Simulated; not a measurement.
# Ti4Pt2B4, PBE: a self-consistent calculation at fixed positions

Program: an electronic-structure code (development build), plane waves with its own PAW datasets. The cell is a known structure type with other elements put in, at an estimated volume. It was generated, and needn't be a real material.

## Input

Lengths are in Å, energies in eV and positions fractional. Keys for the starting density, mixing and convergence are left out.

```yaml
crystal:
  lattice:
    - [6.016728, 0.0, 0.0]
    - [0.0, 6.016728, 0.0]
    - [0.0, 0.0, 3.253195]
  atoms:
    - { symbol: Ti, position: [0.18, 0.68, 0.5] }
    - { symbol: Ti, position: [0.32, 0.18, 0.5] }
    - { symbol: Ti, position: [0.82, 0.32, 0.5] }
    - { symbol: Ti, position: [0.68, 0.82, 0.5] }
    - { symbol: Pt, position: [0.0, 0.0, 0.0] }
    - { symbol: Pt, position: [0.5, 0.5, 0.0] }
    - { symbol: B, position: [0.389, 0.889, 0.0] }
    - { symbol: B, position: [0.111, 0.389, 0.0] }
    - { symbol: B, position: [0.611, 0.111, 0.0] }
    - { symbol: B, position: [0.889, 0.611, 0.0] }
kpoints:
  mp_grid: { grid: [3, 3, 6], shift: [0.0, 0.0, 0.0] }
magnetization:
  spin_polarized: false
scf:
  occupations: { method: methfessel_paxton, width: 0.1018 }
  lower_state_search: "off"
hamiltonian:
  pseudopotentials: { kind: paw }
  xc: pbe
basis:
  ecutwfc: 420
```

## Result

- Free energy: -35676.2192 eV per cell, -3567.6219 eV per atom (its zero depends on the PAW datasets)
- Energy extrapolated to zero smearing: -35676.2201 eV per cell
- Valence electrons: 96
- k-points at the start of the run: 12
- Spin: not polarised

Electrons near each atom are the smooth valence density's integral over a sphere (radii in Å: Ti 1.40, Pt 1.40, B 1.15). The spheres may overlap, only waves up to 11 Å⁻¹ are summed, and the values aren't ionic charges.

| Atom | Electrons |
|---|---|
| Ti 1 | 11.15 |
| Ti 2 | 11.15 |
| Ti 3 | 11.15 |
| Ti 4 | 11.15 |
| Pt 5 | 17.22 |
| Pt 6 | 17.22 |
| B 7 | 2.90 |
| B 8 | 2.90 |
| B 9 | 2.90 |
| B 10 | 2.90 |

Long-wave Fourier components of the smooth valence density, as its integral over the cell times exp(-iG·r), in electrons:

| h k l | d, Å | Re | Im |
|---|---|---|---|
| 1 1 0 | 4.255 | 16.1 | 0.00 |
| 1 -1 0 | 4.255 | 16.1 | 0.00 |
| 0 0 1 | 3.253 | -1.77 | 0.00 |
| 0 2 0 | 3.008 | 4.12 | 0.00 |
| 2 0 0 | 3.008 | 4.12 | 0.00 |
| 1 2 0 | 2.691 | -15.5 | 0.00 |
| 1 -2 0 | 2.691 | 15.5 | 0.00 |
| 2 1 0 | 2.691 | 15.5 | 0.00 |
| 2 -1 0 | 2.691 | -15.5 | 0.00 |
| 1 1 1 | 2.584 | 20.7 | 0.00 |
| 1 1 -1 | 2.584 | 20.7 | 0.00 |
| 1 -1 1 | 2.584 | 20.7 | 0.00 |
| 1 -1 -1 | 2.584 | 20.7 | 0.00 |
| 0 2 1 | 2.209 | 29.1 | 0.00 |

This state isn't known to be the ground state.
